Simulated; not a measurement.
# Ni2HoSi2, r2SCAN: a self-consistent calculation at fixed positions

Program: an electronic-structure code (development build), plane waves with its own PAW datasets. The cell matches entry 1537823 of the Crystallography Open Database, at 1.012 times its volume per atom.

## Input

Lengths are in Å, energies in eV and positions fractional. Keys for the starting density, mixing and convergence are left out.

```yaml
crystal:
  lattice:
    - [0.0, 3.953729, 0.0]
    - [3.953729, 0.0, 0.0]
    - [1.976865, 1.976865, -4.782527]
  atoms:
    - { symbol: Ni, position: [0.75, 0.25, 0.5] }
    - { symbol: Ni, position: [0.25, 0.75, 0.5] }
    - { symbol: Ho, position: [0.0, 0.0, 0.0] }
    - { symbol: Si, position: [0.39, 0.39, 0.22] }
    - { symbol: Si, position: [0.61, 0.61, 0.78] }
kpoints:
  mp_grid: { grid: [5, 5, 4], shift: [0.5, 0.5, 0.5] }
magnetization:
  spin_polarized: false
scf:
  occupations: { method: gaussian, width: 0.1112 }
  lower_state_search: standard
hamiltonian:
  pseudopotentials: { kind: paw }
  xc: r2scan
basis:
  ecutwfc: 500
```

## Result

- Free energy: -24299.9531 eV per cell, -4859.9906 eV per atom (its zero depends on the PAW datasets)
- Energy extrapolated to zero smearing: -24299.8926 eV per cell
- Valence electrons: 65
- k-points at the start of the run: 50 (the crystal's symmetry wasn't imposed)
- Spin: not polarised

Electrons near each atom are the smooth valence density's integral over a sphere (radii in Å: Ni 1.38, Ho 1.40, Si 1.40). The spheres may overlap, only waves up to 11 Å⁻¹ are summed, and the values aren't ionic charges.

| Atom | Electrons |
|---|---|
| Ni 1 | 17.85 |
| Ni 2 | 17.85 |
| Ho 3 | 18.99 |
| Si 4 | 3.87 |
| Si 5 | 3.87 |

Long-wave Fourier components of the smooth valence density, as its integral over the cell times exp(-iG·r), in electrons:

| h k l | d, Å | Re | Im |
|---|---|---|---|
| 0 0 1 | 4.782 | -13.9 | 0.00 |
| 0 1 1 | 3.654 | 12.6 | 0.00 |
| 1 0 1 | 3.654 | 12.6 | 0.00 |
| 0 1 0 | 3.654 | 12.6 | 0.00 |
| 1 0 0 | 3.654 | 12.6 | 0.00 |
| 1 -1 0 | 2.796 | -11.8 | 0.00 |
| 1 1 1 | 2.796 | -11.8 | 0.00 |
| 0 1 2 | 2.482 | 12.1 | 0.00 |
| 1 0 2 | 2.482 | 12.1 | 0.00 |
| 0 1 -1 | 2.482 | 12.1 | 0.00 |
| 1 0 -1 | 2.482 | 12.1 | 0.00 |
| 1 1 2 | 2.414 | 35.7 | 0.00 |
| 1 -1 1 | 2.414 | 35.7 | 0.00 |
| 1 -1 -1 | 2.414 | 35.7 | 0.00 |

This state isn't known to be the ground state.
